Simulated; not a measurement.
# Cu2Sm4O7, PBE: a self-consistent calculation at fixed positions

Program: an electronic-structure code (development build), plane waves with its own PAW datasets. The cell is a known structure type with other elements put in, at an estimated volume. It was generated, and needn't be a real material.

## Input

Lengths are in Å, energies in eV and positions fractional. Keys for the starting density, mixing and convergence are left out.

```yaml
crystal:
  lattice:
    - [0.0, 4.601831, 4.601831]
    - [4.601831, 0.0, 4.601831]
    - [4.601831, 4.601831, 0.0]
  atoms:
    - { symbol: Cu, position: [0.0, 0.0, 0.0] }
    - { symbol: Cu, position: [0.25, 0.25, 0.25] }
    - { symbol: Sm, position: [0.6158, 0.6158, 0.6158] }
    - { symbol: Sm, position: [0.1526, 0.6158, 0.6158] }
    - { symbol: Sm, position: [0.6158, 0.6158, 0.1526] }
    - { symbol: Sm, position: [0.6158, 0.1526, 0.6158] }
    - { symbol: O, position: [0.757, 0.243, 0.243] }
    - { symbol: O, position: [0.757, 0.243, 0.757] }
    - { symbol: O, position: [0.243, 0.757, 0.757] }
    - { symbol: O, position: [0.243, 0.757, 0.243] }
    - { symbol: O, position: [0.757, 0.757, 0.243] }
    - { symbol: O, position: [0.243, 0.243, 0.757] }
    - { symbol: O, position: [0.75, 0.75, 0.75] }
kpoints:
  mp_grid: { grid: [4, 4, 4], shift: [0.0, 0.0, 0.0] }
magnetization:
  spin_polarized: false
scf:
  occupations: { method: fermi_dirac }
  lower_state_search: "off"
hamiltonian:
  pseudopotentials: { kind: paw }
  xc: pbe
basis:
  ecutwfc: 420
```

## Result

- Free energy: -50186.2171 eV per cell, -3860.4782 eV per atom (its zero depends on the PAW datasets)
- Energy extrapolated to zero smearing: -50185.1605 eV per cell
- Valence electrons: 144
- k-points at the start of the run: 8
- Spin: not polarised

Electrons near each atom are the smooth valence density's integral over a sphere (radii in Å: Cu 1.40, Sm 1.40, O 0.95). The spheres may overlap, only waves up to 11 Å⁻¹ are summed, and the values aren't ionic charges.

| Atom | Electrons |
|---|---|
| Cu 1 | 18.18 |
| Cu 2 | 17.91 |
| Sm 3 | 14.69 |
| Sm 4 | 14.69 |
| Sm 5 | 14.69 |
| Sm 6 | 14.69 |
| O 7 | 5.77 |
| O 8 | 5.77 |
| O 9 | 5.77 |
| O 10 | 5.77 |
| O 11 | 5.77 |
| O 12 | 5.77 |
| O 13 | 5.84 |

Long-wave Fourier components of the smooth valence density, as its integral over the cell times exp(-iG·r), in electrons:

| h k l | d, Å | Re | Im |
|---|---|---|---|
| 0 0 1 | 5.314 | -2.55 | 3.14 |
| 0 1 0 | 5.314 | -2.55 | 3.14 |
| 1 0 0 | 5.314 | -2.55 | 3.14 |
| 1 1 1 | 5.314 | -2.55 | -3.14 |
| 0 1 1 | 4.602 | 11.0 | 0.00 |
| 1 0 1 | 4.602 | 11.0 | 0.00 |
| 1 1 0 | 4.602 | 11.0 | 0.00 |
| 0 1 -1 | 3.254 | 26.0 | 0.00 |
| 1 0 -1 | 3.254 | 26.0 | 0.00 |
| 1 1 2 | 3.254 | 26.0 | 0.00 |
| 1 -1 0 | 3.254 | 26.0 | 0.00 |
| 1 2 1 | 3.254 | 26.0 | 0.00 |
| 2 1 1 | 3.254 | 26.0 | 0.00 |
| 0 1 2 | 2.775 | 23.9 | 21.4 |

This state isn't known to be the ground state.
